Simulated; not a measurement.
# Pb4Cl8, PBE: a self-consistent calculation at fixed positions

Program: an electronic-structure code (development build), plane waves with its own PAW datasets. The cell matches entry 9009195 of the Crystallography Open Database, at 0.996 times its volume per atom.

## Input

Lengths are in Å, energies in eV and positions fractional. Keys for the starting density, mixing and convergence are left out.

```yaml
crystal:
  lattice:
    - [9.016734, 0.0, 0.0]
    - [0.0, 7.596823, 0.0]
    - [0.0, 0.0, 4.518352]
  atoms:
    - { symbol: Pb, position: [0.0956, 0.2617, 0.25] }
    - { symbol: Pb, position: [0.9044, 0.7383, 0.75] }
    - { symbol: Pb, position: [0.5956, 0.2383, 0.75] }
    - { symbol: Pb, position: [0.4044, 0.7617, 0.25] }
    - { symbol: Cl, position: [0.0742, 0.861, 0.25] }
    - { symbol: Cl, position: [0.9258, 0.139, 0.75] }
    - { symbol: Cl, position: [0.5742, 0.639, 0.75] }
    - { symbol: Cl, position: [0.4258, 0.361, 0.25] }
    - { symbol: Cl, position: [0.837, 0.4768, 0.25] }
    - { symbol: Cl, position: [0.163, 0.5232, 0.75] }
    - { symbol: Cl, position: [0.337, 0.0232, 0.75] }
    - { symbol: Cl, position: [0.663, 0.9768, 0.25] }
kpoints:
  mp_grid: { grid: [2, 3, 4], shift: [0.5, 0.0, 0.0] }
magnetization:
  spin_polarized: false
scf:
  occupations: { method: fermi_dirac }
  lower_state_search: "off"
hamiltonian:
  pseudopotentials: { kind: paw }
  xc: pbe
basis:
  ecutwfc: 420
```

## Result

- Free energy: -56275.3838 eV per cell, -4689.6153 eV per atom (its zero depends on the PAW datasets)
- Energy extrapolated to zero smearing: -56275.3838 eV per cell
- Valence electrons: 112
- k-points at the start of the run: 6
- Spin: not polarised

Electrons near each atom are the smooth valence density's integral over a sphere (radii in Å: Pb 1.40, Cl 1.28). The spheres may overlap, only waves up to 11 Å⁻¹ are summed, and the values aren't ionic charges.

| Atom | Electrons |
|---|---|
| Pb 1 | 11.75 |
| Pb 2 | 11.75 |
| Pb 3 | 11.75 |
| Pb 4 | 11.75 |
| Cl 5 | 6.21 |
| Cl 6 | 6.21 |
| Cl 7 | 6.21 |
| Cl 8 | 6.21 |
| Cl 9 | 6.19 |
| Cl 10 | 6.19 |
| Cl 11 | 6.19 |
| Cl 12 | 6.19 |

Long-wave Fourier components of the smooth valence density, as its integral over the cell times exp(-iG·r), in electrons:

| h k l | d, Å | Re | Im |
|---|---|---|---|
| 1 1 0 | 5.810 | -1.37 | 0.00 |
| 1 -1 0 | 5.810 | -1.37 | 0.00 |
| 2 0 0 | 4.508 | 17.4 | 0.00 |
| 1 0 1 | 4.040 | -13.5 | 0.00 |
| 1 0 -1 | 4.040 | 13.5 | 0.00 |
| 2 1 0 | 3.877 | -20.2 | 0.00 |
| 2 -1 0 | 3.877 | 20.2 | 0.00 |
| 0 2 0 | 3.798 | -21.4 | 0.00 |
| 1 1 1 | 3.567 | -17.8 | 0.00 |
| 1 1 -1 | 3.567 | 17.8 | 0.00 |
| 1 -1 1 | 3.567 | 17.8 | 0.00 |
| 1 -1 -1 | 3.567 | -17.8 | 0.00 |
| 1 2 0 | 3.501 | 6.18 | 0.00 |
| 1 -2 0 | 3.501 | -6.18 | 0.00 |

This state isn't known to be the ground state.
